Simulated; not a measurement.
# Zn2Br4, a composed functional: a self-consistent calculation at fixed positions

Program: an electronic-structure code (development build), plane waves with its own PAW datasets. The cell is strained, with displaced atoms. It was generated, and needn't be a real material.

## Input

Lengths are in Å, energies in eV and positions fractional. Keys for the starting density, mixing and convergence are left out.

```yaml
crystal:
  lattice:
    - [5.773083, 3.391103, -0.035958]
    - [-1.951931, 3.438856, 0.075807]
    - [-0.075218, -2.19658, 5.96389]
  atoms:
    - { symbol: Zn, position: [0.993345, 0.018952, 0.023315] }
    - { symbol: Zn, position: [0.472975, 0.564397, 0.003883] }
    - { symbol: Br, position: [0.133102, 0.390739, 0.767099] }
    - { symbol: Br, position: [0.611334, 0.854592, 0.774571] }
    - { symbol: Br, position: [0.403647, 0.145011, 0.269374] }
    - { symbol: Br, position: [0.868098, 0.662044, 0.2405] }
kpoints:
  mp_grid: { grid: [2, 3, 2], shift: [0, 0, 0] }
magnetization:
  spin_polarized: false
scf:
  occupations: { method: fermi_dirac }
hamiltonian:
  pseudopotentials: { kind: paw }
  xc:
    exchange: pbe
    correlation: pbe
    exx: { coeff: 0.115, omega: 0.246 }
basis:
  ecutwfc: 420
```

## Result

The hybrid ran on the mesh above. Its free energy and density were then corrected to a 3×5×3 mesh, by adding the change that a PBE run showed between the two meshes.

- Free energy: -17778.7641 eV per cell, -2963.1274 eV per atom (its zero depends on the PAW datasets)
- Valence electrons: 52
- k-points at the start of the run: 8
- Spin: not polarised

Electrons near each atom are the smooth valence density's integral over a sphere (radii in Å: Zn 1.40, Br 1.40). The spheres may overlap, only waves up to 11 Å⁻¹ are summed, and the values aren't ionic charges.

| Atom | Electrons |
|---|---|
| Zn 1 | 10.87 |
| Zn 2 | 11.10 |
| Br 3 | 6.08 |
| Br 4 | 6.12 |
| Br 5 | 6.07 |
| Br 6 | 6.10 |

Long-wave Fourier components of the smooth valence density, as its integral over the cell times exp(-iG·r), in electrons:

| h k l | d, Å | Re | Im |
|---|---|---|---|
| 1 0 0 | 6.568 | -1.31 | -0.97 |
| 0 0 1 | 5.992 | 22.3 | -1.85 |
| 1 0 -1 | 4.928 | -0.88 | 0.37 |
| 1 0 1 | 4.053 | 1.56 | -1.59 |
| 0 1 0 | 3.797 | 0.39 | 3.50 |
| 0 1 -1 | 3.709 | 0.63 | 5.48 |
| 1 1 -1 | 3.348 | 14.8 | -1.30 |
| 1 -1 0 | 3.346 | 16.8 | 6.32 |
| 2 0 0 | 3.284 | 18.0 | 3.48 |
| 1 1 0 | 3.232 | 4.32 | -1.30 |
| 2 0 -1 | 3.148 | 4.15 | 4.69 |
| 1 -1 1 | 3.124 | 3.82 | 4.96 |
| 0 0 2 | 2.996 | 5.41 | -1.02 |
| 1 0 -2 | 2.950 | -0.24 | 1.77 |

This state isn't known to be the ground state.
